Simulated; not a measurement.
# EuP2Mn2, PBE: a self-consistent calculation at fixed positions

Program: an electronic-structure code (development build), plane waves with its own PAW datasets. The cell matches entry 1525183 of the Crystallography Open Database, at 1.036 times its volume per atom.

## Input

Lengths are in Å, energies in eV and positions fractional. Keys for the starting density, mixing and convergence are left out.

```yaml
crystal:
  lattice:
    - [2.095758, 3.629957, 0.0]
    - [-2.095758, 3.629957, 0.0]
    - [0.0, 0.0, 7.116372]
  atoms:
    - { symbol: Eu, position: [0.0, 0.0, 0.0] }
    - { symbol: P, position: [0.3333, 0.3334, 0.26] }
    - { symbol: P, position: [0.6667, 0.6666, 0.74] }
    - { symbol: Mn, position: [0.3333, 0.3334, 0.62] }
    - { symbol: Mn, position: [0.6667, 0.6666, 0.38] }
kpoints:
  mp_grid: { grid: [5, 5, 3], shift: [0.0, 0.0, 0.0] }
magnetization:
  spin_polarized: false
scf:
  occupations: { method: fermi_dirac }
  lower_state_search: "off"
hamiltonian:
  pseudopotentials: { kind: paw }
  xc: pbe
basis:
  ecutwfc: 420
```

## Result

- Free energy: -18069.9136 eV per cell, -3613.9827 eV per atom (its zero depends on the PAW datasets)
- Energy extrapolated to zero smearing: -18069.3448 eV per cell
- Valence electrons: 57
- k-points at the start of the run: 24
- Spin: not polarised

Electrons near each atom are the smooth valence density's integral over a sphere (radii in Å: Eu 1.40, P 1.39, Mn 1.40). The spheres may overlap, only waves up to 11 Å⁻¹ are summed, and the values aren't ionic charges.

| Atom | Electrons |
|---|---|
| Eu 1 | 14.67 |
| P 2 | 4.48 |
| P 3 | 4.48 |
| Mn 4 | 14.18 |
| Mn 5 | 14.18 |

Long-wave Fourier components of the smooth valence density, as its integral over the cell times exp(-iG·r), in electrons:

| h k l | d, Å | Re | Im |
|---|---|---|---|
| 0 0 1 | 7.116 | -5.85 | 0.00 |
| 0 1 0 | 3.630 | -2.86 | 0.00 |
| 1 0 0 | 3.630 | -2.84 | 0.00 |
| 1 1 0 | 3.630 | -2.84 | 0.00 |
| 0 0 2 | 3.558 | 7.58 | 0.00 |
| 0 1 1 | 3.234 | 27.5 | 0.00 |
| 0 1 -1 | 3.234 | 8.91 | 0.00 |
| 1 0 1 | 3.234 | 27.5 | 0.00 |
| 1 0 -1 | 3.234 | 8.89 | 0.00 |
| 1 1 1 | 3.234 | 8.89 | 0.00 |
| 1 1 -1 | 3.234 | 27.5 | 0.00 |
| 0 1 2 | 2.541 | -7.00 | 0.00 |
| 0 1 -2 | 2.541 | 24.4 | 0.00 |
| 1 0 2 | 2.541 | -7.01 | 0.00 |

This state isn't known to be the ground state.
